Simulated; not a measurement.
# Y2, revPBE: a self-consistent calculation at fixed positions

Program: an electronic-structure code (development build), plane waves with its own PAW datasets. The cell is a known structure type with other elements put in, at an estimated volume. It was generated, and needn't be a real material.

## Input

Lengths are in Å, energies in eV and positions fractional. Keys for the starting density, mixing and convergence are left out.

```yaml
crystal:
  lattice:
    - [3.647556, 0.0, 0.0]
    - [-1.823778, 3.158876, 0.0]
    - [0.0, 0.0, 5.837639]
  atoms:
    - { symbol: "Y", position: [0.3333, 0.6667, 0.25] }
    - { symbol: "Y", position: [0.6666, 0.3333, 0.75] }
kpoints:
  mp_grid: { grid: [6, 6, 3], shift: [0.0, 0.0, 0.5] }
magnetization:
  spin_polarized: false
scf:
  occupations: { method: fermi_dirac }
  lower_state_search: "off"
hamiltonian:
  pseudopotentials: { kind: paw }
  xc: revpbe
basis:
  ecutwfc: 420
```

## Result

- Free energy: -7707.0845 eV per cell, -3853.5423 eV per atom (its zero depends on the PAW datasets)
- Energy extrapolated to zero smearing: -7707.0248 eV per cell
- Valence electrons: 22
- k-points at the start of the run: 26
- Spin: not polarised

Electrons near each atom are the smooth valence density's integral over a sphere (radii in Å: Y 1.40). The spheres may overlap, only waves up to 11 Å⁻¹ are summed, and the values aren't ionic charges.

| Atom | Electrons |
|---|---|
| Y 1 | 8.82 |
| Y 2 | 8.82 |

Long-wave Fourier components of the smooth valence density, as its integral over the cell times exp(-iG·r), in electrons:

| h k l | d, Å | Re | Im |
|---|---|---|---|
| 1 0 0 | 3.159 | -5.47 | 0.00 |
| 1 -1 0 | 3.159 | -5.47 | 0.00 |
| 0 1 0 | 3.159 | -5.47 | 0.00 |
| 0 0 2 | 2.919 | -9.98 | 0.00 |
| 1 0 1 | 2.778 | -8.19 | 0.00 |
| 1 0 -1 | 2.778 | 8.19 | 0.00 |
| 1 -1 1 | 2.778 | 8.19 | 0.00 |
| 1 -1 -1 | 2.778 | -8.19 | 0.00 |
| 0 1 1 | 2.778 | 8.19 | 0.00 |
| 0 1 -1 | 2.778 | -8.19 | 0.00 |
| 1 0 2 | 2.144 | 3.37 | 0.00 |
| 1 0 -2 | 2.144 | 3.37 | 0.00 |
| 1 -1 2 | 2.144 | 3.37 | 0.00 |
| 1 -1 -2 | 2.144 | 3.37 | 0.00 |

This state isn't known to be the ground state.
